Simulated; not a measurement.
# NY, a composed functional: a self-consistent calculation at fixed positions

Program: an electronic-structure code (development build), plane waves with its own PAW datasets. The cell is a known structure type with other elements put in, at an estimated volume. It was generated, and needn't be a real material.

## Input

Lengths are in Å, energies in eV and positions fractional. Keys for the starting density, mixing and convergence are left out.

```yaml
crystal:
  lattice:
    - [0.0, 2.533141, 2.533141]
    - [2.533141, 0.0, 2.533141]
    - [2.533141, 2.533141, 0.0]
  atoms:
    - { symbol: "N", position: [0.0, 0.0, 0.0] }
    - { symbol: "Y", position: [0.5, 0.5, 0.5] }
kpoints:
  mp_grid: { grid: [6, 6, 6], shift: [0.0, 0.0, 0.0] }
magnetization:
  spin_polarized: false
scf:
  occupations: { method: methfessel_paxton, width: 0.0333 }
  lower_state_search: "off"
hamiltonian:
  pseudopotentials: { kind: paw }
  xc: { exchange: { slater: 0.55, b88: 0.45 }, correlation: pbe }
basis:
  ecutwfc: 420
```

## Result

- Free energy: -4152.6940 eV per cell, -2076.3470 eV per atom (its zero depends on the PAW datasets)
- Energy extrapolated to zero smearing: -4152.6940 eV per cell
- Valence electrons: 16
- k-points at the start of the run: 16
- Spin: not polarised

Electrons near each atom are the smooth valence density's integral over a sphere (radii in Å: N 1.02, Y 1.40). The spheres may overlap, only waves up to 11 Å⁻¹ are summed, and the values aren't ionic charges.

| Atom | Electrons |
|---|---|
| N 1 | 4.69 |
| Y 2 | 8.89 |

Long-wave Fourier components of the smooth valence density, as its integral over the cell times exp(-iG·r), in electrons:

| h k l | d, Å | Re | Im |
|---|---|---|---|
| 0 1 0 | 2.925 | -1.71 | 0.00 |
| 1 0 0 | 2.925 | -1.71 | 0.00 |
| 1 1 1 | 2.925 | -1.71 | 0.00 |
| 0 0 1 | 2.925 | -1.71 | 0.00 |
| 0 1 1 | 2.533 | 7.17 | 0.00 |
| 1 0 1 | 2.533 | 7.17 | 0.00 |
| 1 1 0 | 2.533 | 7.17 | 0.00 |
| 1 2 1 | 1.791 | 3.74 | 0.00 |
| 1 -1 0 | 1.791 | 3.74 | 0.00 |
| 2 1 1 | 1.791 | 3.74 | 0.00 |
| 0 1 -1 | 1.791 | 3.74 | 0.00 |
| 1 0 -1 | 1.791 | 3.74 | 0.00 |
| 1 1 2 | 1.791 | 3.74 | 0.00 |
| 0 2 1 | 1.528 | -0.36 | 0.00 |

This state isn't known to be the ground state.
